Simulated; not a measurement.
# H6Er2O6, PBE: a self-consistent calculation at fixed positions

Program: an electronic-structure code (development build), plane waves with its own PAW datasets. The cell is strained, with displaced atoms. It was generated, and needn't be a real material.

## Input

Lengths are in Å, energies in eV and positions fractional. Keys for the starting density, mixing and convergence are left out.

```yaml
crystal:
  lattice:
    - [6.254557, -0.009861, -0.018315]
    - [-3.135818, 5.443773, 0.003353]
    - [-0.010347, -0.003787, 3.545749]
  atoms:
    - { symbol: H, position: [0.232836, 0.132, 0.24794] }
    - { symbol: H, position: [0.094243, 0.232475, 0.748286] }
    - { symbol: H, position: [0.854469, 0.086912, 0.255874] }
    - { symbol: H, position: [0.76956, 0.858554, 0.764346] }
    - { symbol: H, position: [0.910416, 0.776478, 0.25642] }
    - { symbol: H, position: [0.136376, 0.910101, 0.760097] }
    - { symbol: Er, position: [0.335765, 0.665636, 0.245908] }
    - { symbol: Er, position: [0.664192, 0.329926, 0.744186] }
    - { symbol: O, position: [0.397066, 0.3144, 0.258197] }
    - { symbol: O, position: [0.084683, 0.391337, 0.744261] }
    - { symbol: O, position: [0.686877, 0.086311, 0.247566] }
    - { symbol: O, position: [0.610325, 0.688085, 0.748203] }
    - { symbol: O, position: [0.920945, 0.608191, 0.248333] }
    - { symbol: O, position: [0.306673, 0.914235, 0.749834] }
kpoints:
  mp_grid: { grid: [4, 4, 5], shift: [0.0, 0.5, 0.0] }
magnetization:
  spin_polarized: false
scf:
  occupations: { method: fermi_dirac }
  lower_state_search: "off"
hamiltonian:
  pseudopotentials: { kind: paw }
  xc: pbe
basis:
  ecutwfc: 420
```

## Result

- Free energy: -27679.6411 eV per cell, -1977.1172 eV per atom (its zero depends on the PAW datasets)
- Energy extrapolated to zero smearing: -27679.0105 eV per cell
- Valence electrons: 86
- k-points at the start of the run: 40
- Spin: not polarised

Electrons near each atom are the smooth valence density's integral over a sphere (radii in Å: H 0.66, Er 1.40, O 0.95). The spheres may overlap, only waves up to 11 Å⁻¹ are summed, and the values aren't ionic charges.

| Atom | Electrons |
|---|---|
| H 1 | 0.81 |
| H 2 | 0.93 |
| H 3 | 0.89 |
| H 4 | 0.91 |
| H 5 | 0.81 |
| H 6 | 0.88 |
| Er 7 | 19.88 |
| Er 8 | 19.89 |
| O 9 | 5.73 |
| O 10 | 5.78 |
| O 11 | 5.77 |
| O 12 | 5.78 |
| O 13 | 5.72 |
| O 14 | 5.76 |

Long-wave Fourier components of the smooth valence density, as its integral over the cell times exp(-iG·r), in electrons:

| h k l | d, Å | Re | Im |
|---|---|---|---|
| 0 1 0 | 5.439 | -19.5 | -0.21 |
| 1 -1 0 | 5.429 | -19.3 | -0.04 |
| 1 0 0 | 5.415 | -20.0 | -0.05 |
| 0 0 1 | 3.546 | -0.49 | 0.01 |
| 1 -2 0 | 3.141 | 18.4 | -1.12 |
| 1 1 0 | 3.133 | 19.2 | 0.71 |
| 2 -1 0 | 3.127 | 18.9 | -0.22 |
| 1 0 -1 | 2.975 | 17.3 | -0.74 |
| 1 -1 -1 | 2.974 | -17.6 | 0.65 |
| 0 1 -1 | 2.973 | -17.1 | 0.73 |
| 0 1 1 | 2.967 | 17.8 | 1.44 |
| 1 -1 1 | 2.963 | 17.3 | 0.74 |
| 1 0 1 | 2.958 | -16.9 | -0.25 |
| 0 2 0 | 2.719 | -14.9 | -0.24 |

This state isn't known to be the ground state.
